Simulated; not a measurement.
# Ca2As4Ce2, PBE: a self-consistent calculation at fixed positions

Program: an electronic-structure code (development build), plane waves with its own PAW datasets. The cell is a known structure type with other elements put in, at an estimated volume. It was generated, and needn't be a real material.

## Input

Lengths are in Å, energies in eV and positions fractional. Keys for the starting density, mixing and convergence are left out.

```yaml
crystal:
  lattice:
    - [4.187758, 0.0, 0.0]
    - [0.0, 4.187758, 0.0]
    - [0.0, 0.0, 10.810303]
  atoms:
    - { symbol: Ca, position: [0.75, 0.25, 0.0] }
    - { symbol: Ca, position: [0.25, 0.75, 0.0] }
    - { symbol: As, position: [0.25, 0.25, 0.1747] }
    - { symbol: As, position: [0.75, 0.75, 0.8253] }
    - { symbol: Ce, position: [0.25, 0.25, 0.7293] }
    - { symbol: Ce, position: [0.75, 0.75, 0.2707] }
    - { symbol: As, position: [0.75, 0.25, 0.5] }
    - { symbol: As, position: [0.25, 0.75, 0.5] }
kpoints:
  mp_grid: { grid: [4, 4, 2], shift: [0.0, 0.0, 0.0] }
magnetization:
  spin_polarized: false
scf:
  occupations: { method: fermi_dirac }
  lower_state_search: "off"
hamiltonian:
  pseudopotentials: { kind: paw }
  xc: pbe
basis:
  ecutwfc: 420
```

## Result

- Free energy: -36215.4815 eV per cell, -4526.9352 eV per atom (its zero depends on the PAW datasets)
- Energy extrapolated to zero smearing: -36215.1805 eV per cell
- Valence electrons: 104
- k-points at the start of the run: 12
- Spin: not polarised

Electrons near each atom are the smooth valence density's integral over a sphere (radii in Å: Ca 1.40, As 1.40, Ce 1.40). The spheres may overlap, only waves up to 11 Å⁻¹ are summed, and the values aren't ionic charges.

| Atom | Electrons |
|---|---|
| Ca 1 | 8.79 |
| Ca 2 | 8.79 |
| As 3 | 14.26 |
| As 4 | 14.26 |
| Ce 5 | 9.30 |
| Ce 6 | 9.30 |
| As 7 | 13.83 |
| As 8 | 13.83 |

Long-wave Fourier components of the smooth valence density, as its integral over the cell times exp(-iG·r), in electrons:

| h k l | d, Å | Re | Im |
|---|---|---|---|
| 0 0 1 | 10.810 | 0.25 | 0.00 |
| 0 0 2 | 5.405 | 10.2 | 0.00 |
| 0 1 1 | 3.905 | -7.95 | 0.00 |
| 0 1 -1 | 3.905 | 7.95 | 0.00 |
| 1 0 1 | 3.905 | -7.95 | 0.00 |
| 1 0 -1 | 3.905 | 7.95 | 0.00 |
| 0 0 3 | 3.603 | -27.1 | 0.00 |
| 0 1 2 | 3.310 | -20.2 | 0.00 |
| 0 1 -2 | 3.310 | 20.2 | 0.00 |
| 1 0 2 | 3.310 | -20.2 | 0.00 |
| 1 0 -2 | 3.310 | 20.2 | 0.00 |
| 1 1 0 | 2.961 | 2.04 | 0.00 |
| 1 -1 0 | 2.961 | -2.04 | 0.00 |
| 1 1 1 | 2.856 | -16.5 | 0.00 |

This state isn't known to be the ground state.
